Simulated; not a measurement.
# Se4CdIn2, PBE: a self-consistent calculation at fixed positions

Program: an electronic-structure code (development build), plane waves with its own PAW datasets. The cell is a known structure type with other elements put in, at an estimated volume. It was generated, and needn't be a real material.

## Input

Lengths are in Å, energies in eV and positions fractional. Keys for the starting density, mixing and convergence are left out.

```yaml
crystal:
  lattice:
    - [0.0, 6.125784, 0.0]
    - [6.125784, 0.0, 0.0]
    - [3.062892, 3.062892, -5.680993]
  atoms:
    - { symbol: Se, position: [0.37, 0.38, 0.74] }
    - { symbol: Se, position: [0.62, 0.11, 0.26] }
    - { symbol: Se, position: [0.89, 0.88, 0.74] }
    - { symbol: Se, position: [0.12, 0.63, 0.26] }
    - { symbol: Cd, position: [0.5, 0.5, 0.0] }
    - { symbol: In, position: [0.75, 0.25, 0.5] }
    - { symbol: In, position: [0.0, 0.0, 0.0] }
kpoints:
  mp_grid: { grid: [4, 4, 3], shift: [0.0, 0.0, 0.0] }
magnetization:
  spin_polarized: false
scf:
  occupations: { method: fermi_dirac, width: 0.0928 }
  lower_state_search: "off"
hamiltonian:
  pseudopotentials: { kind: paw }
  xc: pbe
basis:
  ecutwfc: 420
```

## Result

- Free energy: -41330.4069 eV per cell, -5904.3438 eV per atom (its zero depends on the PAW datasets)
- Energy extrapolated to zero smearing: -41330.4066 eV per cell
- Valence electrons: 110
- k-points at the start of the run: 26
- Spin: not polarised

Electrons near each atom are the smooth valence density's integral over a sphere (radii in Å: Se 1.40, Cd 1.40, In 1.40). The spheres may overlap, only waves up to 11 Å⁻¹ are summed, and the values aren't ionic charges.

| Atom | Electrons |
|---|---|
| Se 1 | 15.04 |
| Se 2 | 15.04 |
| Se 3 | 15.04 |
| Se 4 | 15.04 |
| Cd 5 | 18.74 |
| In 6 | 11.52 |
| In 7 | 11.52 |

Long-wave Fourier components of the smooth valence density, as its integral over the cell times exp(-iG·r), in electrons:

| h k l | d, Å | Re | Im |
|---|---|---|---|
| 0 0 1 | 5.681 | 14.0 | 0.00 |
| 0 1 0 | 5.392 | -5.55 | -9.23 |
| 0 1 1 | 5.392 | -5.55 | 9.23 |
| 1 0 0 | 5.392 | -5.55 | 9.23 |
| 1 0 1 | 5.392 | -5.55 | -9.23 |
| 1 1 1 | 4.332 | 16.0 | 0.00 |
| 1 -1 0 | 4.332 | 16.0 | 0.00 |
| 1 1 0 | 3.445 | 31.4 | 47.2 |
| 1 1 2 | 3.445 | 31.4 | -47.2 |
| 1 -1 1 | 3.445 | 31.4 | 47.2 |
| 1 -1 -1 | 3.445 | 31.4 | -47.2 |
| 0 1 2 | 3.221 | -7.23 | -8.72 |
| 0 1 -1 | 3.221 | -7.23 | 8.72 |
| 1 0 2 | 3.221 | -7.23 | 8.72 |

This state isn't known to be the ground state.
